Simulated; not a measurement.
# W4Rh12, a composed functional: a self-consistent calculation at fixed positions

Program: an electronic-structure code (development build), plane waves with its own PAW datasets. The cell is a slab in vacuum. It was generated, and needn't be a real material.

## Input

Lengths are in Å, energies in eV and positions fractional. Keys for the starting density, mixing and convergence are left out.

```yaml
crystal:
  lattice:
    - [5.525007, 0.0, 0.0]
    - [-3.057833, 4.975563, 0.0]
    - [0.0, 0.0, 17.653788]
  atoms:
    - { symbol: W, position: [0.350942, 0.703447, 0.055811] }
    - { symbol: W, position: [0.323373, 0.665528, 0.289394] }
    - { symbol: W, position: [0.652652, 0.301755, 0.16953] }
    - { symbol: W, position: [0.685362, 0.280167, 0.41322] }
    - { symbol: Rh, position: [0.789609, 0.65363, 0.057402] }
    - { symbol: Rh, position: [0.864526, 0.695668, 0.313669] }
    - { symbol: Rh, position: [0.171863, 0.762953, 0.177822] }
    - { symbol: Rh, position: [0.149668, 0.797075, 0.428582] }
    - { symbol: Rh, position: [0.366216, 0.155878, 0.063668] }
    - { symbol: Rh, position: [0.301281, 0.114609, 0.290306] }
    - { symbol: Rh, position: [0.188911, 0.311284, 0.178524] }
    - { symbol: Rh, position: [0.176913, 0.317869, 0.418155] }
    - { symbol: Rh, position: [0.818571, 0.2106, 0.0501] }
    - { symbol: Rh, position: [0.81241, 0.188838, 0.286399] }
    - { symbol: Rh, position: [0.678325, 0.841744, 0.18687] }
    - { symbol: Rh, position: [0.645088, 0.819744, 0.410599] }
kpoints:
  mp_grid: { grid: [4, 4, 1], shift: [0.5, 0.0, 0.0] }
magnetization:
  spin_polarized: false
scf:
  occupations: { method: fermi_dirac, width: 0.0153 }
  lower_state_search: "off"
hamiltonian:
  pseudopotentials: { kind: paw }
  xc:
    exchange: { pbe: { weight: 1.0, kappa: 1.295, mu: 0.115 } }
    correlation: pbe
basis:
  ecutwfc: 420
```

## Result

- Free energy: -116820.9701 eV per cell, -7301.3106 eV per atom (its zero depends on the PAW datasets)
- Energy extrapolated to zero smearing: -116820.9624 eV per cell
- Valence electrons: 260
- k-points at the start of the run: 8
- Spin: not polarised

Electrons near each atom are the smooth valence density's integral over a sphere (radii in Å: W 1.40, Rh 1.40). The spheres may overlap, only waves up to 11 Å⁻¹ are summed, and the values aren't ionic charges.

| Atom | Electrons |
|---|---|
| W 1 | 12.27 |
| W 2 | 12.66 |
| W 3 | 12.75 |
| W 4 | 12.27 |
| Rh 5 | 16.24 |
| Rh 6 | 16.57 |
| Rh 7 | 16.74 |
| Rh 8 | 16.19 |
| Rh 9 | 16.61 |
| Rh 10 | 16.51 |
| Rh 11 | 16.50 |
| Rh 12 | 16.11 |
| Rh 13 | 16.36 |
| Rh 14 | 16.68 |
| Rh 15 | 16.52 |
| Rh 16 | 16.35 |

Long-wave Fourier components of the smooth valence density, as the integral over the cell of the density times exp(-iG·r), in electrons:

| h k l | d, Å | Re | Im |
|---|---|---|---|
| 0 0 1 | 17.654 | 14.2 | -173 |
| 0 0 2 | 8.827 | -11.7 | -2.73 |
| 0 0 3 | 5.885 | 12.5 | -56.1 |
| 0 1 0 | 4.976 | 8.31 | 2.15 |
| 1 -1 0 | 4.950 | -11.0 | -1.55 |
| 0 1 1 | 4.789 | -0.91 | -15.7 |
| 0 1 -1 | 4.789 | -5.02 | -0.79 |
| 1 -1 1 | 4.766 | -3.33 | -0.56 |
| 1 -1 -1 | 4.766 | -4.61 | -11.7 |
| 1 0 0 | 4.707 | 0.55 | 0.94 |
| 1 0 1 | 4.548 | -11.9 | 5.64 |
| 1 0 -1 | 4.548 | -8.46 | 9.13 |
| 0 0 4 | 4.413 | -7.19 | -1.16 |
| 0 1 2 | 4.334 | -12.2 | 2.32 |

This state isn't known to be the ground state.
